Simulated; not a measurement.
# Au3SrSn3Er, PBE: a self-consistent calculation at fixed positions

Program: an electronic-structure code (development build), plane waves with its own PAW datasets. The cell is a stack of two films. It was generated, and needn't be a real material.

## Input

Lengths are in Å, energies in eV and positions fractional. Keys for the starting density, mixing and convergence are left out.

```yaml
crystal:
  lattice:
    - [4.515664, 0.007709, 0.005491]
    - [0.007709, 4.516364, 0.001917]
    - [0.011816, 0.004126, 9.655912]
  atoms:
    - { symbol: Au, position: [0.21615, 0.431722, 0.309288] }
    - { symbol: Au, position: [0.696616, 0.491496, 0.103245] }
    - { symbol: Au, position: [0.180333, 0.959606, 0.100441] }
    - { symbol: Sr, position: [0.702733, 0.877469, 0.307727] }
    - { symbol: Sn, position: [0.106107, 0.976912, 0.571018] }
    - { symbol: Sn, position: [0.58897, 0.025781, 0.822119] }
    - { symbol: Sn, position: [0.104298, 0.505517, 0.804433] }
    - { symbol: Er, position: [0.621369, 0.507926, 0.57225] }
kpoints:
  mp_grid: { grid: [4, 4, 2], shift: [0.5, 0.5, 0.5] }
magnetization:
  spin_polarized: false
scf:
  occupations: { method: fermi_dirac }
  lower_state_search: "off"
hamiltonian:
  pseudopotentials: { kind: paw }
  xc: pbe
basis:
  ecutwfc: 420
```

## Result

- Free energy: -73152.3695 eV per cell, -9144.0462 eV per atom (its zero depends on the PAW datasets)
- Energy extrapolated to zero smearing: -73152.0593 eV per cell
- Valence electrons: 131
- k-points at the start of the run: 16
- Spin: not polarised

Electrons near each atom are the smooth valence density's integral over a sphere (radii in Å: Au 1.40, Sr 1.40, Sn 1.40, Er 1.40). The spheres may overlap, only waves up to 11 Å⁻¹ are summed, and the values aren't ionic charges.

| Atom | Electrons |
|---|---|
| Au 1 | 17.80 |
| Au 2 | 17.75 |
| Au 3 | 17.72 |
| Sr 4 | 8.27 |
| Sn 5 | 12.30 |
| Sn 6 | 12.14 |
| Sn 7 | 12.19 |
| Er 8 | 20.08 |

Long-wave Fourier components of the smooth valence density, as its integral over the cell times exp(-iG·r), in electrons:

| h k l | d, Å | Re | Im |
|---|---|---|---|
| 0 0 1 | 9.656 | -1.28 | -7.92 |
| 0 0 2 | 4.828 | -4.95 | -22.1 |
| 0 1 0 | 4.516 | -16.8 | 2.52 |
| 1 0 0 | 4.516 | -2.36 | -3.02 |
| 1 0 1 | 4.094 | -5.08 | -5.34 |
| 0 1 1 | 4.092 | 10.6 | 5.07 |
| 0 1 -1 | 4.090 | 9.95 | -4.51 |
| 1 0 -1 | 4.087 | 12.1 | 2.72 |
| 1 0 2 | 3.302 | 6.10 | 11.1 |
| 0 1 2 | 3.300 | 9.65 | 5.58 |
| 0 1 -2 | 3.297 | -2.61 | 2.19 |
| 1 0 -2 | 3.294 | -13.2 | 7.83 |
| 0 0 3 | 3.219 | -13.9 | 1.46 |
| 1 1 0 | 3.199 | 5.58 | -12.7 |

This state isn't known to be the ground state.
